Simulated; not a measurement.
# GeSi4O8, RPBE: a self-consistent calculation at fixed positions

Program: an electronic-structure code (development build), plane waves with its own PAW datasets. The cell is a known structure type with other elements put in, then strained and with its atoms displaced. It was generated, and needn't be a real material.

## Input

Lengths are in Å, energies in eV and positions fractional. Keys for the starting density, mixing and convergence are left out.

```yaml
crystal:
  lattice:
    - [0.0047, 2.923907, 0.017867]
    - [5.819483, -1.452437, -0.026817]
    - [-0.622565, 1.415077, -7.274903]
  atoms:
    - { symbol: Ge, position: [0.962823, 0.981787, 0.004188] }
    - { symbol: Si, position: [0.718342, 0.171831, 0.637057] }
    - { symbol: Si, position: [0.194891, 0.853082, 0.347378] }
    - { symbol: Si, position: [0.510376, 0.639545, 0.685699] }
    - { symbol: Si, position: [0.540076, 0.380706, 0.27411] }
    - { symbol: O, position: [0.081698, 0.143311, 0.808521] }
    - { symbol: O, position: [0.773709, 0.881419, 0.230965] }
    - { symbol: O, position: [0.689284, 0.846905, 0.548757] }
    - { symbol: O, position: [0.299526, 0.156185, 0.474223] }
    - { symbol: O, position: [0.349314, 0.822236, 0.934203] }
    - { symbol: O, position: [0.667003, 0.195164, 0.043483] }
    - { symbol: O, position: [0.883085, 0.442396, 0.672439] }
    - { symbol: O, position: [0.100292, 0.529228, 0.284139] }
kpoints:
  mp_grid: { grid: [6, 3, 3], shift: [0.5, 0.0, 0.5] }
magnetization:
  spin_polarized: false
scf:
  occupations: { method: fermi_dirac, width: 0.0629 }
  lower_state_search: "off"
hamiltonian:
  pseudopotentials: { kind: paw }
  xc: rpbe
basis:
  ecutwfc: 420
```

## Result

- Free energy: -11400.9511 eV per cell, -876.9962 eV per atom (its zero depends on the PAW datasets)
- Energy extrapolated to zero smearing: -11400.9248 eV per cell
- Valence electrons: 78
- k-points at the start of the run: 27
- Spin: not polarised

Electrons near each atom are the smooth valence density's integral over a sphere (radii in Å: Ge 1.40, Si 1.40, O 0.95). The spheres may overlap, only waves up to 11 Å⁻¹ are summed, and the values aren't ionic charges.

| Atom | Electrons |
|---|---|
| Ge 1 | 15.94 |
| Si 2 | 5.72 |
| Si 3 | 5.50 |
| Si 4 | 4.97 |
| Si 5 | 4.97 |
| O 6 | 5.88 |
| O 7 | 6.04 |
| O 8 | 5.94 |
| O 9 | 5.87 |
| O 10 | 5.96 |
| O 11 | 5.89 |
| O 12 | 6.01 |
| O 13 | 5.96 |

Long-wave Fourier components of the smooth valence density, as its integral over the cell times exp(-iG·r), in electrons:

| h k l | d, Å | Re | Im |
|---|---|---|---|
| 0 0 1 | 7.285 | 5.91 | 0.04 |
| 0 1 0 | 5.802 | 18.7 | -0.47 |
| 0 1 -1 | 4.733 | 9.51 | -0.10 |
| 0 1 1 | 4.367 | 18.2 | 0.94 |
| 0 0 2 | 3.643 | 7.79 | -1.22 |
| 0 1 -2 | 3.206 | 20.4 | -3.11 |
| 0 1 2 | 2.977 | 17.0 | 1.95 |
| 0 2 0 | 2.901 | 5.65 | 4.45 |
| 1 0 0 | 2.801 | 11.0 | 4.90 |
| 1 -1 1 | 2.786 | 1.64 | 2.30 |
| 1 -1 0 | 2.777 | 4.88 | 5.27 |
| 0 2 -1 | 2.775 | 1.33 | 3.91 |
| 1 0 1 | 2.768 | 7.70 | 2.67 |
| 0 2 1 | 2.622 | 6.05 | -2.32 |

This state isn't known to be the ground state.
